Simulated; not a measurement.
# LuS2Ca, r2SCAN: a self-consistent calculation at fixed positions

Program: an electronic-structure code (development build), plane waves with its own PAW datasets. The cell is a known structure type with other elements put in, then strained and with its atoms displaced. It was generated, and needn't be a real material.

## Input

Lengths are in Å, energies in eV and positions fractional. Keys for the starting density, mixing and convergence are left out.

```yaml
crystal:
  lattice:
    - [1.882933, 3.433234, -0.087815]
    - [-1.989387, 3.494695, -0.086086]
    - [0.032564, -2.478962, 6.524772]
  atoms:
    - { symbol: Lu, position: [0.972058, 0.014853, 0.027725] }
    - { symbol: S, position: [0.197653, 0.303191, 0.763619] }
    - { symbol: S, position: [0.693409, 0.788693, 0.281554] }
    - { symbol: Ca, position: [0.456191, 0.496418, 0.47934] }
kpoints:
  mp_grid: { grid: [6, 5, 3], shift: [0.5, 0.0, 0.5] }
magnetization:
  spin_polarized: false
scf:
  occupations: { method: gaussian, width: 0.2039 }
  lower_state_search: "off"
hamiltonian:
  pseudopotentials: { kind: paw }
  xc: r2scan
basis:
  ecutwfc: 500
```

## Result

- Free energy: -18385.3844 eV per cell, -4596.3461 eV per atom (its zero depends on the PAW datasets)
- Energy extrapolated to zero smearing: -18385.3707 eV per cell
- Valence electrons: 47
- k-points at the start of the run: 45
- Spin: not polarised

Electrons near each atom are the smooth valence density's integral over a sphere (radii in Å: Lu 1.40, S 1.32, Ca 1.40). The spheres may overlap, only waves up to 11 Å⁻¹ are summed, and the values aren't ionic charges.

| Atom | Electrons |
|---|---|
| Lu 1 | 22.80 |
| S 2 | 5.40 |
| S 3 | 5.55 |
| Ca 4 | 8.63 |

Long-wave Fourier components of the smooth valence density, as its integral over the cell times exp(-iG·r), in electrons:

| h k l | d, Å | Re | Im |
|---|---|---|---|
| 0 0 1 | 6.460 | 13.2 | -4.91 |
| 1 1 -1 | 3.436 | 12.4 | 3.79 |
| 0 1 0 | 3.358 | 11.7 | -1.77 |
| 1 0 0 | 3.271 | 11.8 | 1.45 |
| 0 1 -1 | 3.253 | 17.8 | 1.71 |
| 0 0 2 | 3.230 | 16.8 | -2.87 |
| 1 1 0 | 3.206 | 17.5 | 2.91 |
| 1 0 -1 | 3.179 | 17.3 | 4.15 |
| 1 1 -2 | 2.886 | 25.4 | 8.88 |
| 0 1 1 | 2.766 | 25.1 | -5.44 |
| 1 0 1 | 2.713 | 25.1 | 2.90 |
| 0 1 -2 | 2.597 | 11.0 | 5.11 |
| 1 0 -2 | 2.562 | 8.99 | 7.97 |
| 1 1 1 | 2.518 | 10.9 | -3.36 |

This state isn't known to be the ground state.
